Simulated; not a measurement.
# SrGe2Au2, r2SCAN: a self-consistent calculation at fixed positions

Program: an electronic-structure code (development build), plane waves with its own PAW datasets. The cell is strained, with displaced atoms. It was generated, and needn't be a real material.

## Input

Lengths are in Å, energies in eV and positions fractional. Keys for the starting density, mixing and convergence are left out.

```yaml
crystal:
  lattice:
    - [0.00229, 4.521388, -0.000957]
    - [4.555274, 0.00229, -0.030027]
    - [2.313237, 2.262938, -5.306327]
  atoms:
    - { symbol: Sr, position: [0.951014, 0.994912, 0.014162] }
    - { symbol: Ge, position: [0.375777, 0.409593, 0.239328] }
    - { symbol: Ge, position: [0.662711, 0.664546, 0.755841] }
    - { symbol: Au, position: [0.728559, 0.260481, 0.477476] }
    - { symbol: Au, position: [0.280019, 0.765307, 0.487404] }
kpoints:
  mp_grid: { grid: [4, 4, 4], shift: [0.5, 0.5, 0.0] }
magnetization:
  spin_polarized: false
scf:
  occupations: { method: cold, width: 0.0116 }
  lower_state_search: "off"
hamiltonian:
  pseudopotentials: { kind: paw }
  xc: r2scan
basis:
  ecutwfc: 500
```

## Result

- Free energy: -38490.1821 eV per cell, -7698.0364 eV per atom (its zero depends on the PAW datasets)
- Energy extrapolated to zero smearing: -38490.1820 eV per cell
- Valence electrons: 76
- k-points at the start of the run: 32
- Spin: not polarised

Electrons near each atom are the smooth valence density's integral over a sphere (radii in Å: Sr 1.40, Ge 1.40, Au 1.40). The spheres may overlap, only waves up to 11 Å⁻¹ are summed, and the values aren't ionic charges.

| Atom | Electrons |
|---|---|
| Sr 1 | 8.03 |
| Ge 2 | 13.10 |
| Ge 3 | 12.99 |
| Au 4 | 17.97 |
| Au 5 | 17.94 |

Long-wave Fourier components of the smooth valence density, as the integral over the cell of the density times exp(-iG·r), in electrons:

| h k l | d, Å | Re | Im |
|---|---|---|---|
| 0 0 1 | 5.290 | -23.4 | -4.19 |
| 0 1 1 | 4.204 | -11.7 | 3.28 |
| 0 1 0 | 4.164 | -8.57 | 3.81 |
| 1 0 1 | 4.158 | -6.57 | 3.78 |
| 1 0 0 | 4.157 | -12.6 | 3.75 |
| 1 1 1 | 3.211 | -0.96 | -5.40 |
| 1 -1 0 | 3.207 | 0.00 | 2.26 |
| 0 1 2 | 2.807 | 17.1 | -2.66 |
| 1 0 2 | 2.781 | 9.19 | -1.29 |
| 1 0 -1 | 2.780 | 20.4 | -0.65 |
| 0 1 -1 | 2.771 | 16.6 | -2.62 |
| 1 1 2 | 2.756 | 29.0 | 1.69 |
| 1 -1 -1 | 2.754 | 24.4 | 0.17 |
| 1 1 0 | 2.733 | 22.6 | -0.08 |

This state isn't known to be the ground state.
